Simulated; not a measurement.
# Te, r2SCAN: a self-consistent calculation at fixed positions

Program: an electronic-structure code (development build), plane waves with its own PAW datasets. The cell is a known structure type with other elements put in, then strained and with its atoms displaced. It was generated, and needn't be a real material.

## Input

Lengths are in Å, energies in eV and positions fractional. Keys for the starting density, mixing and convergence are left out.

```yaml
crystal:
  lattice:
    - [-2.038868, 2.098836, 2.114456]
    - [2.006415, -2.078732, 2.061899]
    - [2.004127, 2.043991, -2.094353]
  atoms:
    - { symbol: Te, position: [0.993926, 0.02591, 0.018114] }
kpoints:
  mp_grid: { grid: [6, 6, 6], shift: [0.0, 0.5, 0.0] }
magnetization:
  spin_polarized: false
scf:
  occupations: { method: fermi_dirac }
  lower_state_search: "off"
hamiltonian:
  pseudopotentials: { kind: paw }
  xc: r2scan
basis:
  ecutwfc: 500
```

## Result

- Free energy: -6994.2701 eV per cell, -6994.2701 eV per atom (its zero depends on the PAW datasets)
- Energy extrapolated to zero smearing: -6994.2518 eV per cell
- Valence electrons: 16
- k-points at the start of the run: 108
- Spin: not polarised

Electrons near each atom are the smooth valence density's integral over a sphere (radii in Å: Te 1.40). The spheres may overlap, only waves up to 11 Å⁻¹ are summed, and the values aren't ionic charges.

| Atom | Electrons |
|---|---|
| Te 1 | 13.81 |

Long-wave Fourier components of the smooth valence density, as its integral over the cell times exp(-iG·r), in electrons:

| h k l | d, Å | Re | Im |
|---|---|---|---|
| 1 0 0 | 2.955 | 9.17 | 0.35 |
| 0 1 -1 | 2.927 | 9.09 | -0.45 |
| 1 0 -1 | 2.915 | 8.97 | 1.37 |
| 1 -1 0 | 2.906 | 8.85 | 1.80 |
| 0 1 0 | 2.870 | 8.81 | -1.45 |
| 0 0 1 | 2.857 | 8.85 | -1.01 |
| 1 1 -1 | 2.088 | 6.29 | -0.07 |
| 1 -1 1 | 2.071 | 6.20 | 0.54 |
| 1 -1 -1 | 2.005 | 5.67 | 1.85 |
| 2 0 -1 | 1.710 | 4.72 | 0.91 |
| 2 -1 0 | 1.704 | 4.64 | 1.13 |
| 1 1 -2 | 1.690 | 4.70 | 0.49 |
| 1 -2 1 | 1.684 | 4.56 | 1.16 |
| 1 1 0 | 1.682 | 4.66 | -0.58 |

This state isn't known to be the ground state.
